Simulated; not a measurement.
# HoOs2Si2, PBE: a self-consistent calculation at fixed positions

Program: an electronic-structure code (development build), plane waves with its own PAW datasets. The cell is disordered. It was generated, and needn't be a real material.

## Input

Lengths are in Å, energies in eV and positions fractional. Keys for the starting density, mixing and convergence are left out.

```yaml
crystal:
  lattice:
    - [4.369891, -0.417605, 0.123888]
    - [1.31631, 4.369778, 0.765479]
    - [0.926019, -0.381854, 4.808827]
  atoms:
    - { symbol: Ho, position: [0.915543, 0.363435, 0.177786] }
    - { symbol: Os, position: [0.426142, 0.023532, 0.481285] }
    - { symbol: Os, position: [0.400757, 0.821464, 0.008827] }
    - { symbol: Si, position: [0.911666, 0.990766, 0.818262] }
    - { symbol: Si, position: [0.991902, 0.789859, 0.435618] }
kpoints:
  mp_grid: { grid: [4, 4, 4], shift: [0.0, 0.5, 0.0] }
magnetization:
  spin_polarized: false
scf:
  occupations: { method: fermi_dirac }
  lower_state_search: "off"
hamiltonian:
  pseudopotentials: { kind: paw }
  xc: pbe
basis:
  ecutwfc: 420
```

## Result

- Free energy: -35355.5925 eV per cell, -7071.1185 eV per atom (its zero depends on the PAW datasets)
- Energy extrapolated to zero smearing: -35355.2563 eV per cell
- Valence electrons: 61
- k-points at the start of the run: 32
- Spin: not polarised

Electrons near each atom are the smooth valence density's integral over a sphere (radii in Å: Ho 1.40, Os 1.40, Si 1.40). The spheres may overlap, only waves up to 11 Å⁻¹ are summed, and the values aren't ionic charges.

| Atom | Electrons |
|---|---|
| Ho 1 | 19.19 |
| Os 2 | 14.94 |
| Os 3 | 14.96 |
| Si 4 | 3.88 |
| Si 5 | 3.98 |

Long-wave Fourier components of the smooth valence density, as its integral over the cell times exp(-iG·r), in electrons:

| h k l | d, Å | Re | Im |
|---|---|---|---|
| 0 0 1 | 4.763 | 6.37 | -16.4 |
| 0 1 0 | 4.512 | 9.36 | -1.10 |
| 1 0 0 | 4.217 | -2.19 | -2.76 |
| 1 0 1 | 3.528 | 10.8 | -7.35 |
| 0 1 1 | 3.458 | -18.8 | 13.0 |
| 1 1 0 | 3.386 | -9.01 | -25.3 |
| 1 1 1 | 3.134 | -3.72 | -9.11 |
| 0 1 -1 | 3.120 | -0.14 | -3.68 |
| 1 0 -1 | 2.884 | 0.29 | 10.5 |
| 1 -1 0 | 2.846 | -25.8 | 2.91 |
| 1 -1 1 | 2.523 | -2.66 | 21.5 |
| 1 1 -1 | 2.494 | 18.3 | -13.3 |
| 0 0 2 | 2.382 | 6.47 | -7.51 |
| 1 -1 -1 | 2.371 | -7.82 | -1.95 |

This state isn't known to be the ground state.
